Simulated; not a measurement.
# YbBiAu, BLYP: a self-consistent calculation at fixed positions

Program: an electronic-structure code (development build), plane waves with its own PAW datasets. The cell matches entry 1510603 of the Crystallography Open Database, at 1.002 times its volume per atom.

## Input

Lengths are in Å, energies in eV and positions fractional. Keys for the starting density, mixing and convergence are left out.

```yaml
crystal:
  lattice:
    - [0.0, 3.425265, 3.425265]
    - [3.425265, 0.0, 3.425265]
    - [3.425265, 3.425265, 0.0]
  atoms:
    - { symbol: Yb, position: [0.25, 0.25, 0.25] }
    - { symbol: Bi, position: [0.5, 0.5, 0.5] }
    - { symbol: Au, position: [0.0, 0.0, 0.0] }
kpoints:
  mp_grid: { grid: [5, 5, 5], shift: [0.0, 0.0, 0.0] }
magnetization:
  spin_polarized: false
scf:
  occupations: { method: fermi_dirac }
  lower_state_search: "off"
hamiltonian:
  pseudopotentials: { kind: paw }
  xc: blyp
basis:
  ecutwfc: 420
```

## Result

- Free energy: -39420.6530 eV per cell, -13140.2177 eV per atom (its zero depends on the PAW datasets)
- Energy extrapolated to zero smearing: -39420.5861 eV per cell
- Valence electrons: 58
- k-points at the start of the run: 10
- Spin: not polarised

Electrons near each atom are the smooth valence density's integral over a sphere (radii in Å: Yb 1.40, Bi 1.40, Au 1.40). The spheres may overlap, only waves up to 11 Å⁻¹ are summed, and the values aren't ionic charges.

| Atom | Electrons |
|---|---|
| Yb 1 | 22.20 |
| Bi 2 | 13.02 |
| Au 3 | 17.83 |

Long-wave Fourier components of the smooth valence density, as the integral over the cell of the density times exp(-iG·r), in electrons:

| h k l | d, Å | Re | Im |
|---|---|---|---|
| 0 1 0 | 3.955 | 4.12 | -18.8 |
| 1 0 0 | 3.955 | 4.12 | -18.8 |
| 0 0 1 | 3.955 | 4.12 | -18.8 |
| 1 1 1 | 3.955 | 4.12 | 18.8 |
| 1 1 0 | 3.425 | 4.40 | 0.00 |
| 0 1 1 | 3.425 | 4.40 | 0.00 |
| 1 0 1 | 3.425 | 4.40 | 0.00 |
| 1 -1 0 | 2.422 | 29.5 | 0.00 |
| 0 1 -1 | 2.422 | 29.5 | 0.00 |
| 1 0 -1 | 2.422 | 29.5 | 0.00 |
| 1 2 1 | 2.422 | 29.5 | 0.00 |
| 2 1 1 | 2.422 | 29.5 | 0.00 |
| 1 1 2 | 2.422 | 29.5 | 0.00 |
| 1 -1 1 | 2.066 | 2.84 | -12.3 |

This state isn't known to be the ground state.
